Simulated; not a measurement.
# Lu2Ni4, PBE0: a self-consistent calculation at fixed positions

Program: an electronic-structure code (development build), plane waves with its own PAW datasets. The cell matches entry 1522270 of the Crystallography Open Database, at 1.041 times its volume per atom.

## Input

Lengths are in Å, energies in eV and positions fractional. Keys for the starting density, mixing and convergence are left out.

```yaml
crystal:
  lattice:
    - [0.0, 3.589168, 3.589168]
    - [3.589168, 0.0, 3.589168]
    - [3.589168, 3.589168, 0.0]
  atoms:
    - { symbol: Lu, position: [0.0, 0.0, 0.0] }
    - { symbol: Lu, position: [0.25, 0.25, 0.25] }
    - { symbol: Ni, position: [0.625, 0.625, 0.625], spin: 2.0 }
    - { symbol: Ni, position: [0.125, 0.625, 0.625], spin: 2.0 }
    - { symbol: Ni, position: [0.625, 0.625, 0.125], spin: 2.0 }
    - { symbol: Ni, position: [0.625, 0.125, 0.625], spin: 2.0 }
kpoints:
  mp_grid: { grid: [4, 4, 4], shift: [0, 0, 0] }
magnetization:
  spin_polarized: true
scf:
  occupations: { method: cold, width: 0.0108 }
hamiltonian:
  pseudopotentials: { kind: paw }
  xc: pbe0
basis:
  ecutwfc: 420
```

## Result

- Free energy: -52813.3021 eV per cell, -8802.2170 eV per atom (its zero depends on the PAW datasets)
- Energy extrapolated to zero smearing: -52813.3021 eV per cell
- Valence electrons: 122
- k-points at the start of the run: 8
- Spin: collinear
- Total spin moment of the cell: about -0.1 μB

Electrons near each atom are the smooth valence density's integral over a sphere (radii in Å: Lu 1.40, Ni 1.38). The spheres may overlap, only waves up to 11 Å⁻¹ are summed, and the values aren't ionic charges. The spin moments are the program's own, from other spheres that don't overlap.

| Atom | Electrons | Spin moment, μB |
|---|---|---|
| Lu 1 | 22.92 | -0.19 |
| Lu 2 | 22.92 | -0.19 |
| Ni 3 | 17.78 | 0.28 |
| Ni 4 | 17.78 | 0.28 |
| Ni 5 | 17.78 | 0.28 |
| Ni 6 | 17.78 | 0.28 |

Long-wave Fourier components of the smooth valence density, as its integral over the cell times exp(-iG·r), in electrons:

| h k l | d, Å | Re | Im |
|---|---|---|---|
| 0 1 0 | 4.144 | -1.89 | 1.89 |
| 1 0 0 | 4.144 | -1.89 | 1.89 |
| 1 1 1 | 4.144 | -1.89 | -1.89 |
| 0 0 1 | 4.144 | -1.89 | 1.89 |
| 1 -1 0 | 2.538 | 30.7 | 0.00 |
| 0 1 -1 | 2.538 | 30.8 | 0.00 |
| 1 0 -1 | 2.538 | 30.7 | 0.00 |
| 1 2 1 | 2.538 | 30.7 | 0.00 |
| 2 1 1 | 2.538 | 30.8 | 0.00 |
| 1 1 2 | 2.538 | 30.7 | 0.00 |
| 0 2 1 | 2.164 | 29.4 | 29.4 |
| 1 2 0 | 2.164 | 29.4 | 29.4 |
| 2 0 1 | 2.164 | 29.4 | 29.4 |
| 2 1 0 | 2.164 | 29.4 | 29.4 |

This state isn't known to be the ground state.
